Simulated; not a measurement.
# SnF2N3H4, PBE: a self-consistent calculation at fixed positions

Program: an electronic-structure code (development build), plane waves with its own PAW datasets. The cell is a crystal's, with a point defect. It was generated, and needn't be a real material.

## Input

Lengths are in Å, energies in eV and positions fractional. Keys for the starting density, mixing and convergence are left out.

```yaml
crystal:
  lattice:
    - [-0.014071, 3.395352, 0.000452]
    - [5.600677, -1.720833, 0.002451]
    - [1.425823, -0.006588, -5.018931]
  atoms:
    - { symbol: Sn, position: [0.973701, 0.982687, 0.022368] }
    - { symbol: F, position: [0.8569, 0.757049, 0.770378] }
    - { symbol: F, position: [0.133968, 0.262218, 0.229941] }
    - { symbol: "N", position: [0.608212, 0.210595, 0.771218] }
    - { symbol: "N", position: [0.389544, 0.806148, 0.232226] }
    - { symbol: H, position: [0.619499, 0.248105, 0.575913] }
    - { symbol: H, position: [0.391394, 0.757546, 0.434062] }
    - { symbol: H, position: [0.69812, 0.401221, 0.753845] }
    - { symbol: H, position: [0.261645, 0.575808, 0.228889] }
    - { symbol: "N", position: [0.836158, 0.59681, 0.437486] }
kpoints:
  mp_grid: { grid: [6, 4, 4], shift: [0.0, 0.5, 0.0] }
magnetization:
  spin_polarized: false
scf:
  occupations: { method: fermi_dirac }
  lower_state_search: "off"
hamiltonian:
  pseudopotentials: { kind: paw }
  xc: pbe
basis:
  ecutwfc: 420
```

## Result

- Free energy: -8850.0731 eV per cell, -885.0073 eV per atom (its zero depends on the PAW datasets)
- Energy extrapolated to zero smearing: -8849.9974 eV per cell
- Valence electrons: 47
- k-points at the start of the run: 48
- Spin: not polarised

Electrons near each atom are the smooth valence density's integral over a sphere (radii in Å: Sn 1.40, F 0.96, N 1.02, H 0.66). The spheres may overlap, only waves up to 11 Å⁻¹ are summed, and the values aren't ionic charges.

| Atom | Electrons |
|---|---|
| Sn 1 | 12.41 |
| F 2 | 6.67 |
| F 3 | 6.66 |
| N 4 | 5.25 |
| N 5 | 5.13 |
| H 6 | 1.02 |
| H 7 | 0.95 |
| H 8 | 0.91 |
| H 9 | 0.57 |
| N 10 | 4.35 |

Long-wave Fourier components of the smooth valence density, as its integral over the cell times exp(-iG·r), in electrons:

| h k l | d, Å | Re | Im |
|---|---|---|---|
| 0 1 0 | 5.381 | 8.71 | 3.35 |
| 0 0 1 | 5.020 | 8.33 | -3.06 |
| 0 1 1 | 4.303 | 11.1 | -0.85 |
| 0 1 -1 | 3.254 | 13.5 | -1.26 |
| 1 -1 0 | 3.245 | 10.1 | -2.68 |
| 1 0 0 | 3.231 | 10.8 | 4.65 |
| 1 -1 -1 | 2.834 | -2.22 | 3.71 |
| 1 0 1 | 2.824 | -5.26 | -3.25 |
| 0 2 1 | 2.698 | 7.38 | 2.26 |
| 0 2 0 | 2.691 | -7.76 | 0.72 |
| 1 -1 1 | 2.628 | 17.8 | 2.70 |
| 1 0 -1 | 2.621 | 17.9 | 0.78 |
| 0 1 2 | 2.558 | 1.64 | -1.31 |
| 0 0 2 | 2.510 | -6.89 | 0.07 |

This state isn't known to be the ground state.
